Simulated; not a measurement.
# Ba2Mg2F8, r2SCAN: a self-consistent calculation at fixed positions

Program: an electronic-structure code (development build), plane waves with its own PAW datasets. The cell is strained, with displaced atoms. It was generated, and needn't be a real material.

## Input

Lengths are in Å, energies in eV and positions fractional. Keys for the starting density, mixing and convergence are left out.

```yaml
crystal:
  lattice:
    - [4.171104, -0.01903, -0.016477]
    - [2.119013, -7.25264, -0.036137]
    - [0.023234, -0.022374, -5.833458]
  atoms:
    - { symbol: Ba, position: [0.842371, 0.30739, 0.471405] }
    - { symbol: Ba, position: [0.152359, 0.705729, 0.977039] }
    - { symbol: Mg, position: [0.414124, 0.178236, 0.000805] }
    - { symbol: Mg, position: [0.583682, 0.833516, 0.496003] }
    - { symbol: F, position: [0.311441, 0.392069, 0.195633] }
    - { symbol: F, position: [0.700315, 0.606689, 0.703188] }
    - { symbol: F, position: [0.334897, 0.328917, 0.73444] }
    - { symbol: F, position: [0.645787, 0.670111, 0.237114] }
    - { symbol: F, position: [0.462859, 0.060272, 0.312137] }
    - { symbol: F, position: [0.520209, 0.952893, 0.808228] }
    - { symbol: F, position: [0.926497, 0.162492, 0.019898] }
    - { symbol: F, position: [0.072393, 0.845567, 0.501802] }
kpoints:
  mp_grid: { grid: [5, 3, 3], shift: [0.5, 0.0, 0.0] }
magnetization:
  spin_polarized: false
scf:
  occupations: { method: cold, width: 0.1942 }
  lower_state_search: "off"
hamiltonian:
  pseudopotentials: { kind: paw }
  xc: r2scan
basis:
  ecutwfc: 500
```

## Result

- Free energy: -22284.6420 eV per cell, -1857.0535 eV per atom (its zero depends on the PAW datasets)
- Energy extrapolated to zero smearing: -22284.6420 eV per cell
- Valence electrons: 96
- k-points at the start of the run: 23
- Spin: not polarised

Electrons near each atom are the smooth valence density's integral over a sphere (radii in Å: Ba 1.40, Mg 1.40, F 0.96). The spheres may overlap, only waves up to 11 Å⁻¹ are summed, and the values aren't ionic charges.

| Atom | Electrons |
|---|---|
| Ba 1 | 7.34 |
| Ba 2 | 7.33 |
| Mg 3 | 9.93 |
| Mg 4 | 9.76 |
| F 5 | 6.79 |
| F 6 | 6.77 |
| F 7 | 6.78 |
| F 8 | 6.78 |
| F 9 | 6.78 |
| F 10 | 6.77 |
| F 11 | 6.75 |
| F 12 | 6.75 |

Long-wave Fourier components of the smooth valence density, as its integral over the cell times exp(-iG·r), in electrons:

| h k l | d, Å | Re | Im |
|---|---|---|---|
| 0 1 0 | 7.243 | 6.60 | -0.92 |
| 0 0 1 | 5.833 | 0.03 | -1.11 |
| 0 1 1 | 4.560 | -3.39 | -14.3 |
| 0 1 -1 | 4.526 | 2.12 | -13.9 |
| 1 1 0 | 4.018 | -18.4 | -0.38 |
| 1 0 0 | 3.998 | -20.0 | -0.88 |
| 0 2 0 | 3.621 | -15.3 | 0.70 |
| 1 1 1 | 3.324 | 0.85 | 8.50 |
| 1 0 1 | 3.306 | -1.23 | -10.4 |
| 1 1 -1 | 3.294 | 0.14 | 11.4 |
| 1 0 -1 | 3.290 | 1.22 | -11.0 |
| 1 2 0 | 3.171 | 5.18 | 1.17 |
| 1 -1 0 | 3.142 | 6.02 | -1.04 |
| 0 2 1 | 3.087 | -6.95 | -20.0 |

This state isn't known to be the ground state.
